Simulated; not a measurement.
# Ca4Cd2As3P, PBE: a self-consistent calculation at fixed positions

Program: an electronic-structure code (development build), plane waves with its own PAW datasets. The cell is a crystal's, with a point defect. It was generated, and needn't be a real material.

## Input

Lengths are in Å, energies in eV and positions fractional. Keys for the starting density, mixing and convergence are left out.

```yaml
crystal:
  lattice:
    - [4.24772, -0.044964, 0.072508]
    - [2.209835, -8.262516, 0.171678]
    - [-0.119973, 0.117188, -7.071924]
  atoms:
    - { symbol: Ca, position: [0.264465, 0.385347, 0.455301] }
    - { symbol: Ca, position: [0.690046, 0.615629, 0.91045] }
    - { symbol: Ca, position: [0.472985, 0.052286, 0.756363] }
    - { symbol: Ca, position: [0.530534, 0.946097, 0.293998] }
    - { symbol: Cd, position: [0.118308, 0.81175, 0.620247] }
    - { symbol: Cd, position: [0.954349, 0.190578, 0.128377] }
    - { symbol: As, position: [0.051286, 0.86679, 0.976406] }
    - { symbol: As, position: [0.859911, 0.120281, 0.500937] }
    - { symbol: P, position: [0.305502, 0.375036, 0.049772] }
    - { symbol: As, position: [0.695345, 0.631816, 0.471941] }
kpoints:
  mp_grid: { grid: [5, 3, 3], shift: [0.5, 0.5, 0.5] }
magnetization:
  spin_polarized: false
scf:
  occupations: { method: fermi_dirac }
  lower_state_search: "off"
hamiltonian:
  pseudopotentials: { kind: paw }
  xc: pbe
total_charge: 1
basis:
  ecutwfc: 420
```

## Result

- Free energy: -39116.7574 eV per cell, -3911.6757 eV per atom (its zero depends on the PAW datasets)
- Energy extrapolated to zero smearing: -39116.6858 eV per cell
- Valence electrons: 129
- k-points at the start of the run: 23
- Spin: not polarised

Electrons near each atom are the smooth valence density's integral over a sphere (radii in Å: Ca 1.40, Cd 1.40, As 1.40, P 1.39). The spheres may overlap, only waves up to 11 Å⁻¹ are summed, and the values aren't ionic charges.

| Atom | Electrons |
|---|---|
| Ca 1 | 8.44 |
| Ca 2 | 8.36 |
| Ca 3 | 8.52 |
| Ca 4 | 8.52 |
| Cd 5 | 18.87 |
| Cd 6 | 18.76 |
| As 7 | 14.09 |
| As 8 | 14.20 |
| P 9 | 4.28 |
| As 10 | 14.00 |

Long-wave Fourier components of the smooth valence density, as its integral over the cell times exp(-iG·r), in electrons:

| h k l | d, Å | Re | Im |
|---|---|---|---|
| 0 1 0 | 8.235 | 24.6 | 8.13 |
| 0 0 1 | 7.066 | -13.5 | 0.23 |
| 0 1 -1 | 5.451 | 26.3 | -10.2 |
| 0 1 1 | 5.279 | -18.3 | -5.13 |
| 1 1 0 | 4.131 | 19.3 | -7.09 |
| 0 2 0 | 4.118 | -11.9 | -8.57 |
| 1 0 0 | 4.091 | 24.0 | 7.36 |
| 1 1 -1 | 3.631 | 14.4 | -11.6 |
| 0 2 -1 | 3.609 | 2.30 | 7.43 |
| 1 0 -1 | 3.578 | -0.56 | -2.33 |
| 0 0 2 | 3.533 | 30.8 | -11.1 |
| 0 2 1 | 3.509 | -6.42 | 9.35 |
| 1 1 1 | 3.505 | -9.42 | -1.42 |
| 1 0 1 | 3.504 | 16.9 | -5.41 |

This state isn't known to be the ground state.
